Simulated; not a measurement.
# TeGe, a composed functional: a self-consistent calculation at fixed positions

Program: an electronic-structure code (development build), plane waves with its own PAW datasets. The cell is a known structure type with other elements put in, at an estimated volume. It was generated, and needn't be a real material.

## Input

Lengths are in Å, energies in eV and positions fractional. Keys for the starting density, mixing and convergence are left out.

```yaml
crystal:
  lattice:
    - [0.0, 3.025545, 3.025545]
    - [3.025545, 0.0, 3.025545]
    - [3.025545, 3.025545, 0.0]
  atoms:
    - { symbol: Te, position: [0.5, 0.5, 0.5] }
    - { symbol: Ge, position: [0.0, 0.0, 0.0] }
kpoints:
  mp_grid: { grid: [5, 5, 5], shift: [0.0, 0.0, 0.0] }
magnetization:
  spin_polarized: false
scf:
  occupations: { method: fermi_dirac }
  lower_state_search: "off"
hamiltonian:
  pseudopotentials: { kind: paw }
  xc: { exchange: r2scan, correlation: pbesol }
basis:
  ecutwfc: 500
```

## Result

- Free energy: -11312.4427 eV per cell, -5656.2214 eV per atom (its zero depends on the PAW datasets)
- Energy extrapolated to zero smearing: -11312.4395 eV per cell
- Valence electrons: 30
- k-points at the start of the run: 10
- Spin: not polarised

Electrons near each atom are the smooth valence density's integral over a sphere (radii in Å: Te 1.40, Ge 1.40). The spheres may overlap, only waves up to 11 Å⁻¹ are summed, and the values aren't ionic charges.

| Atom | Electrons |
|---|---|
| Te 1 | 14.08 |
| Ge 2 | 12.50 |

Long-wave Fourier components of the smooth valence density, as its integral over the cell times exp(-iG·r), in electrons:

| h k l | d, Å | Re | Im |
|---|---|---|---|
| 0 0 1 | 3.494 | -0.23 | 0.00 |
| 0 1 0 | 3.494 | -0.23 | 0.00 |
| 1 0 0 | 3.494 | -0.23 | 0.00 |
| 1 1 1 | 3.494 | -0.23 | 0.00 |
| 0 1 1 | 3.026 | 19.1 | 0.00 |
| 1 0 1 | 3.026 | 19.1 | 0.00 |
| 1 1 0 | 3.026 | 19.1 | 0.00 |
| 0 1 -1 | 2.139 | 14.2 | 0.00 |
| 1 0 -1 | 2.139 | 14.2 | 0.00 |
| 1 1 2 | 2.139 | 14.2 | 0.00 |
| 1 2 1 | 2.139 | 14.2 | 0.00 |
| 1 -1 0 | 2.139 | 14.2 | 0.00 |
| 2 1 1 | 2.139 | 14.2 | 0.00 |
| 0 1 2 | 1.825 | 1.55 | 0.00 |

This state isn't known to be the ground state.
